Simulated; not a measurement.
# Ag2InSm, r2SCAN: a self-consistent calculation at fixed positions

Program: an electronic-structure code (development build), plane waves with its own PAW datasets. The cell is a known structure type with other elements put in, at an estimated volume. It was generated, and needn't be a real material.

## Input

Lengths are in Å, energies in eV and positions fractional. Keys for the starting density, mixing and convergence are left out.

```yaml
crystal:
  lattice:
    - [0.0, 3.5335513, 3.5335513]
    - [3.5335513, 0.0, 3.5335513]
    - [3.5335513, 3.5335513, 0.0]
  atoms:
    - { symbol: Ag, position: [0.25, 0.25, 0.25] }
    - { symbol: Ag, position: [0.75, 0.75, 0.75] }
    - { symbol: In, position: [0.0, 0.0, 0.0] }
    - { symbol: Sm, position: [0.5, 0.5, 0.5] }
kpoints:
  mp_grid: { grid: [5, 5, 5], shift: [0.0, 0.0, 0.0] }
magnetization:
  spin_polarized: false
scf:
  occupations: { method: fermi_dirac }
  lower_state_search: "off"
hamiltonian:
  pseudopotentials: { kind: paw }
  xc: r2scan
basis:
  ecutwfc: 500
```

## Result

- Free energy: -29073.8288 eV per cell, -7268.4572 eV per atom (its zero depends on the PAW datasets)
- Energy extrapolated to zero smearing: -29073.6140 eV per cell
- Valence electrons: 67
- k-points at the start of the run: 10
- Spin: not polarised

Electrons near each atom are the smooth valence density's integral over a sphere (radii in Å: Ag 1.40, In 1.40, Sm 1.40). The spheres may overlap, only waves up to 11 Å⁻¹ are summed, and the values aren't ionic charges.

| Atom | Electrons |
|---|---|
| Ag 1 | 18.12 |
| Ag 2 | 18.12 |
| In 3 | 11.45 |
| Sm 4 | 13.70 |

Long-wave Fourier components of the smooth valence density, as its integral over the cell times exp(-iG·r), in electrons:

| h k l | d, Å | Re | Im |
|---|---|---|---|
| 0 1 0 | 4.080 | -1.56 | 0.00 |
| 1 0 0 | 4.080 | -1.56 | 0.00 |
| 0 0 1 | 4.080 | -1.56 | 0.00 |
| 1 1 1 | 4.080 | -1.56 | 0.00 |
| 1 1 0 | 3.534 | -9.51 | 0.00 |
| 0 1 1 | 3.534 | -9.51 | 0.00 |
| 1 0 1 | 3.534 | -9.51 | 0.00 |
| 0 1 -1 | 2.499 | 35.0 | 0.00 |
| 1 0 -1 | 2.499 | 35.0 | 0.00 |
| 1 2 1 | 2.499 | 35.0 | 0.00 |
| 1 -1 0 | 2.499 | 35.0 | 0.00 |
| 2 1 1 | 2.499 | 35.0 | 0.00 |
| 1 1 2 | 2.499 | 35.0 | 0.00 |
| 0 2 1 | 2.131 | -0.55 | 0.00 |

A later search on this cell and these settings reached a state 114 meV per atom lower, so the state above isn't the ground state.
